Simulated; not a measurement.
# Zn2Si2K2, a composed functional: a self-consistent calculation at fixed positions

Program: an electronic-structure code (development build), plane waves with its own PAW datasets. The cell is a known structure type with other elements put in, at an estimated volume. It was generated, and needn't be a real material.

## Input

Lengths are in Å, energies in eV and positions fractional. Keys for the starting density, mixing and convergence are left out.

```yaml
crystal:
  lattice:
    - [2.196407, 3.804287, 0.0]
    - [-2.196407, 3.804287, 0.0]
    - [0.0, 0.0, 8.797881]
  atoms:
    - { symbol: Zn, position: [0.3333, 0.3334, 0.25] }
    - { symbol: Zn, position: [0.6666, 0.6667, 0.75] }
    - { symbol: Si, position: [0.3333, 0.3334, 0.75] }
    - { symbol: Si, position: [0.6666, 0.6667, 0.25] }
    - { symbol: K, position: [0.0, 0.0, 0.0] }
    - { symbol: K, position: [0.0, 0.0, 0.5] }
kpoints:
  mp_grid: { grid: [5, 5, 2], shift: [0.0, 0.0, 0.5] }
magnetization:
  spin_polarized: false
scf:
  occupations: { method: fermi_dirac }
  lower_state_search: "off"
hamiltonian:
  pseudopotentials: { kind: paw }
  xc:
    exchange: { pbe: { weight: 1.0, kappa: 1.044, mu: 0.1521 } }
    correlation: pbesol
basis:
  ecutwfc: 420
```

## Result

- Free energy: -10894.4797 eV per cell, -1815.7466 eV per atom (its zero depends on the PAW datasets)
- Energy extrapolated to zero smearing: -10894.3839 eV per cell
- Valence electrons: 50
- k-points at the start of the run: 9
- Spin: not polarised

Electrons near each atom are the smooth valence density's integral over a sphere (radii in Å: Zn 1.40, Si 1.40, K 1.40). The spheres may overlap, only waves up to 11 Å⁻¹ are summed, and the values aren't ionic charges.

| Atom | Electrons |
|---|---|
| Zn 1 | 11.23 |
| Zn 2 | 11.23 |
| Si 3 | 3.12 |
| Si 4 | 3.12 |
| K 5 | 7.91 |
| K 6 | 7.91 |

Long-wave Fourier components of the smooth valence density, as its integral over the cell times exp(-iG·r), in electrons:

| h k l | d, Å | Re | Im |
|---|---|---|---|
| 0 0 2 | 4.399 | -11.3 | 0.00 |
| 0 1 0 | 3.804 | 0.86 | 0.00 |
| 1 0 0 | 3.804 | 0.86 | 0.00 |
| 1 1 0 | 3.804 | 0.87 | 0.00 |
| 0 1 1 | 3.492 | -13.1 | 0.00 |
| 0 1 -1 | 3.492 | 13.1 | 0.00 |
| 1 0 1 | 3.492 | -13.1 | 0.00 |
| 1 0 -1 | 3.492 | 13.1 | 0.00 |
| 1 1 1 | 3.492 | 13.1 | 0.00 |
| 1 1 -1 | 3.492 | -13.1 | 0.00 |
| 0 1 2 | 2.877 | 18.8 | 0.00 |
| 0 1 -2 | 2.877 | 18.8 | 0.00 |
| 1 0 2 | 2.877 | 18.8 | 0.00 |
| 1 0 -2 | 2.877 | 18.8 | 0.00 |

This state isn't known to be the ground state.
